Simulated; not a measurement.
# Cl6Br2SbI3, a composed functional: a self-consistent calculation at fixed positions

Program: an electronic-structure code (development build), plane waves with its own PAW datasets. The cell is strained, with displaced atoms. It was generated, and needn't be a real material.

## Input

Lengths are in Å, energies in eV and positions fractional. Keys for the starting density, mixing and convergence are left out.

```yaml
crystal:
  lattice:
    - [6.952504, -0.028822, -0.00934]
    - [1.056423, 6.85206, 0.03012]
    - [0.911663, 0.154133, 7.413108]
  atoms:
    - { symbol: Cl, position: [0.724239, 0.683331, 0.427302] }
    - { symbol: Cl, position: [0.289887, 0.320329, 0.532816] }
    - { symbol: Cl, position: [0.861727, 0.22327, 0.4798] }
    - { symbol: Cl, position: [0.148705, 0.759667, 0.496795] }
    - { symbol: Br, position: [0.507231, 0.232118, 0.920858] }
    - { symbol: Br, position: [0.49596, 0.77621, 0.113627] }
    - { symbol: Sb, position: [0.011772, 0.473017, 0.499792] }
    - { symbol: I, position: [0.665315, 0.221154, 0.188333] }
    - { symbol: I, position: [0.377337, 0.725549, 0.816072] }
    - { symbol: I, position: [0.996704, 0.024765, 0.0066] }
    - { symbol: Cl, position: [0.102482, 0.474716, 0.199732] }
    - { symbol: Cl, position: [0.909602, 0.540821, 0.803149] }
kpoints:
  mp_grid: { grid: [3, 3, 3], shift: [0.5, 0.5, 0.0] }
magnetization:
  spin_polarized: false
scf:
  occupations: { method: fermi_dirac }
  lower_state_search: "off"
hamiltonian:
  pseudopotentials: { kind: paw }
  xc: { exchange: r2scan, correlation: pbesol }
basis:
  ecutwfc: 500
```

## Result

- Free energy: -41242.3028 eV per cell, -3436.8586 eV per atom (its zero depends on the PAW datasets)
- Energy extrapolated to zero smearing: -41242.3026 eV per cell
- Valence electrons: 122
- k-points at the start of the run: 14
- Spin: not polarised

Electrons near each atom are the smooth valence density's integral over a sphere (radii in Å: Cl 1.28, Br 1.40, Sb 1.40, I 1.40). The spheres may overlap, only waves up to 11 Å⁻¹ are summed, and the values aren't ionic charges.

| Atom | Electrons |
|---|---|
| Cl 1 | 6.29 |
| Cl 2 | 6.47 |
| Cl 3 | 6.42 |
| Cl 4 | 6.32 |
| Br 5 | 6.15 |
| Br 6 | 6.06 |
| Sb 7 | 13.77 |
| I 8 | 15.04 |
| I 9 | 14.96 |
| I 10 | 14.99 |
| Cl 11 | 6.37 |
| Cl 12 | 6.28 |

Long-wave Fourier components of the smooth valence density, as its integral over the cell times exp(-iG·r), in electrons:

| h k l | d, Å | Re | Im |
|---|---|---|---|
| 0 0 1 | 7.413 | 3.76 | -4.28 |
| 0 1 0 | 6.854 | -11.7 | -3.43 |
| 1 0 0 | 6.830 | 13.2 | 1.36 |
| 1 0 1 | 5.340 | 2.55 | -0.10 |
| 1 1 0 | 5.230 | 12.5 | -0.79 |
| 0 1 1 | 5.099 | 7.48 | -4.56 |
| 0 1 -1 | 4.969 | 44.4 | 4.26 |
| 1 0 -1 | 4.756 | -30.9 | 4.80 |
| 1 -1 0 | 4.523 | -23.5 | 11.4 |
| 1 1 1 | 4.510 | 38.5 | -0.33 |
| 1 1 -1 | 4.071 | 15.1 | -1.01 |
| 1 -1 1 | 3.967 | 7.59 | 4.40 |
| 1 -1 -1 | 3.763 | 11.9 | -1.96 |
| 0 0 2 | 3.707 | 16.4 | 2.09 |

This state isn't known to be the ground state.
